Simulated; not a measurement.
# Ta2V4, PBE: a self-consistent calculation at fixed positions

Program: an electronic-structure code (development build), plane waves with its own PAW datasets. The cell is strained, with displaced atoms. It was generated, and needn't be a real material.

## Input

Lengths are in Å, energies in eV and positions fractional. Keys for the starting density, mixing and convergence are left out.

```yaml
crystal:
  lattice:
    - [0.095017, 3.721749, 3.510156]
    - [3.629156, 0.033276, 3.571897]
    - [3.609717, 3.764051, 0.052715]
  atoms:
    - { symbol: Ta, position: [0.003389, 0.002641, 0.971926] }
    - { symbol: Ta, position: [0.252003, 0.227264, 0.246064] }
    - { symbol: V, position: [0.625337, 0.626897, 0.619226] }
    - { symbol: V, position: [0.117903, 0.650699, 0.637105] }
    - { symbol: V, position: [0.639641, 0.613488, 0.108812] }
    - { symbol: V, position: [0.653821, 0.127472, 0.611167] }
kpoints:
  mp_grid: { grid: [5, 4, 4], shift: [0.0, 0.5, 0.0] }
magnetization:
  spin_polarized: false
scf:
  occupations: { method: fermi_dirac }
  lower_state_search: "off"
hamiltonian:
  pseudopotentials: { kind: paw }
  xc: pbe
basis:
  ecutwfc: 420
```

## Result

- Free energy: -31514.4440 eV per cell, -5252.4073 eV per atom (its zero depends on the PAW datasets)
- Energy extrapolated to zero smearing: -31514.3355 eV per cell
- Valence electrons: 78
- k-points at the start of the run: 40
- Spin: not polarised

Electrons near each atom are the smooth valence density's integral over a sphere (radii in Å: Ta 1.40, V 1.40). The spheres may overlap, only waves up to 11 Å⁻¹ are summed, and the values aren't ionic charges.

| Atom | Electrons |
|---|---|
| Ta 1 | 11.10 |
| Ta 2 | 11.11 |
| V 3 | 12.51 |
| V 4 | 12.65 |
| V 5 | 12.55 |
| V 6 | 12.58 |

Long-wave Fourier components of the smooth valence density, as its integral over the cell times exp(-iG·r), in electrons:

| h k l | d, Å | Re | Im |
|---|---|---|---|
| 1 1 1 | 4.229 | -8.51 | -2.33 |
| 0 1 0 | 4.179 | -3.43 | 5.90 |
| 0 0 1 | 4.143 | -4.95 | 7.41 |
| 1 0 0 | 4.080 | -3.12 | 7.39 |
| 1 0 1 | 3.726 | -0.48 | 1.22 |
| 0 1 1 | 3.570 | -4.31 | 0.04 |
| 1 1 0 | 3.513 | 2.67 | -1.54 |
| 1 1 2 | 2.605 | 10.3 | -1.33 |
| 0 1 -1 | 2.560 | 10.4 | -0.39 |
| 2 1 1 | 2.552 | 10.1 | 0.09 |
| 1 -1 0 | 2.551 | 10.5 | -2.26 |
| 1 2 1 | 2.546 | 9.70 | 1.57 |
| 1 0 -1 | 2.465 | 9.72 | -2.78 |
| 2 1 2 | 2.244 | 14.4 | -11.4 |

This state isn't known to be the ground state.
